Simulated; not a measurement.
# Sn4Hf4Ge, r2SCAN: a self-consistent calculation at fixed positions

Program: an electronic-structure code (development build), plane waves with its own PAW datasets. The cell is a crystal's, with a point defect. It was generated, and needn't be a real material.

## Input

Lengths are in Å, energies in eV and positions fractional. Keys for the starting density, mixing and convergence are left out.

```yaml
crystal:
  lattice:
    - [5.84263, -0.02345, 0.002834]
    - [-0.02345, 6.131225, -0.145959]
    - [0.002834, -0.145959, 5.816656]
  atoms:
    - { symbol: Sn, position: [0.853889, 0.847478, 0.836392] }
    - { symbol: Sn, position: [0.652497, 0.166635, 0.360096] }
    - { symbol: Sn, position: [0.338277, 0.648533, 0.156369] }
    - { symbol: Sn, position: [0.13783, 0.331989, 0.637971] }
    - { symbol: Hf, position: [0.146968, 0.15689, 0.145178] }
    - { symbol: Hf, position: [0.33529, 0.853423, 0.663148] }
    - { symbol: Hf, position: [0.661773, 0.334296, 0.838274] }
    - { symbol: Hf, position: [0.829318, 0.647719, 0.354236] }
    - { symbol: Ge, position: [0.510487, 0.967506, 0.045865] }
kpoints:
  mp_grid: { grid: [3, 3, 3], shift: [0.0, 0.0, 0.5] }
magnetization:
  spin_polarized: false
scf:
  occupations: { method: fermi_dirac }
  lower_state_search: "off"
hamiltonian:
  pseudopotentials: { kind: paw }
  xc: r2scan
basis:
  ecutwfc: 500
```

## Result

- Free energy: -91387.9475 eV per cell, -10154.2164 eV per atom (its zero depends on the PAW datasets)
- Energy extrapolated to zero smearing: -91387.8597 eV per cell
- Valence electrons: 174
- k-points at the start of the run: 14
- Spin: not polarised

Electrons near each atom are the smooth valence density's integral over a sphere (radii in Å: Sn 1.40, Hf 1.40, Ge 1.40). The spheres may overlap, only waves up to 11 Å⁻¹ are summed, and the values aren't ionic charges.

| Atom | Electrons |
|---|---|
| Sn 1 | 12.46 |
| Sn 2 | 12.53 |
| Sn 3 | 12.48 |
| Sn 4 | 12.30 |
| Hf 5 | 23.89 |
| Hf 6 | 23.87 |
| Hf 7 | 23.79 |
| Hf 8 | 23.73 |
| Ge 9 | 13.97 |

Long-wave Fourier components of the smooth valence density, as its integral over the cell times exp(-iG·r), in electrons:

| h k l | d, Å | Re | Im |
|---|---|---|---|
| 0 1 0 | 6.125 | 13.3 | -1.16 |
| 1 0 0 | 5.843 | -9.53 | 2.43 |
| 0 0 1 | 5.811 | 9.61 | -0.53 |
| 0 1 -1 | 4.323 | 12.1 | -17.9 |
| 1 -1 0 | 4.244 | -12.2 | -17.2 |
| 1 1 0 | 4.211 | -8.77 | -24.7 |
| 1 0 1 | 4.122 | -9.70 | -16.0 |
| 1 0 -1 | 4.119 | -9.70 | 10.3 |
| 0 1 1 | 4.117 | 13.7 | -14.0 |
| 1 -1 1 | 3.485 | 13.1 | -16.1 |
| 1 1 -1 | 3.465 | 12.0 | -25.6 |
| 1 -1 -1 | 3.373 | 4.17 | 27.0 |
| 1 1 1 | 3.358 | 9.27 | 24.0 |
| 0 2 0 | 3.063 | -29.7 | 2.88 |

This state isn't known to be the ground state.
